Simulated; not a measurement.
# Br4Be2, PBEsol: a self-consistent calculation at fixed positions

Program: an electronic-structure code (development build), plane waves with its own PAW datasets. The cell is a known structure type with other elements put in, at an estimated volume. It was generated, and needn't be a real material.

## Input

Lengths are in Å, energies in eV and positions fractional. Keys for the starting density, mixing and convergence are left out.

```yaml
crystal:
  lattice:
    - [0.0, 0.0, 5.547279]
    - [5.608833, 0.0, 0.0]
    - [2.804416, 5.203957, -2.773639]
  atoms:
    - { symbol: Br, position: [0.11171, 0.09529, 0.22342] }
    - { symbol: Br, position: [0.88829, 0.90471, 0.77658] }
    - { symbol: Br, position: [0.38829, 0.31871, 0.77658] }
    - { symbol: Br, position: [0.61171, 0.68129, 0.22342] }
    - { symbol: Be, position: [0.25, 0.0, 0.0] }
    - { symbol: Be, position: [0.75, 0.0, 0.0] }
kpoints:
  mp_grid: { grid: [4, 4, 4], shift: [0.0, 0.0, 0.0] }
magnetization:
  spin_polarized: false
scf:
  occupations: { method: fermi_dirac }
  lower_state_search: "off"
hamiltonian:
  pseudopotentials: { kind: paw }
  xc: pbesol
basis:
  ecutwfc: 420
```

## Result

- Free energy: -11132.6093 eV per cell, -1855.4349 eV per atom (its zero depends on the PAW datasets)
- Energy extrapolated to zero smearing: -11132.6093 eV per cell
- Valence electrons: 32
- k-points at the start of the run: 18
- Spin: not polarised

Electrons near each atom are the smooth valence density's integral over a sphere (radii in Å: Br 1.40, Be 1.31). The spheres may overlap, only waves up to 11 Å⁻¹ are summed, and the values aren't ionic charges.

| Atom | Electrons |
|---|---|
| Br 1 | 6.19 |
| Br 2 | 6.19 |
| Br 3 | 6.19 |
| Br 4 | 6.19 |
| Be 5 | 2.39 |
| Be 6 | 2.39 |

Long-wave Fourier components of the smooth valence density, as its integral over the cell times exp(-iG·r), in electrons:

| h k l | d, Å | Re | Im |
|---|---|---|---|
| 0 0 1 | 5.204 | 5.98 | 0.00 |
| 0 1 1 | 4.938 | 6.44 | 0.00 |
| 0 1 0 | 4.938 | 6.44 | 0.00 |
| 1 1 -1 | 3.143 | 11.8 | 0.00 |
| 1 1 1 | 3.143 | -11.8 | 0.00 |
| 1 -1 -2 | 3.143 | -11.8 | 0.00 |
| 1 -1 0 | 3.143 | 11.8 | 0.00 |
| 0 1 2 | 2.950 | -0.66 | 0.00 |
| 0 1 -1 | 2.950 | -0.66 | 0.00 |
| 0 2 1 | 2.804 | -7.47 | 0.00 |
| 2 0 -1 | 2.774 | 9.11 | 0.00 |
| 0 0 2 | 2.602 | -7.06 | 0.00 |
| 0 2 2 | 2.469 | -0.61 | 0.00 |
| 0 2 0 | 2.469 | -0.61 | 0.00 |

This state isn't known to be the ground state.
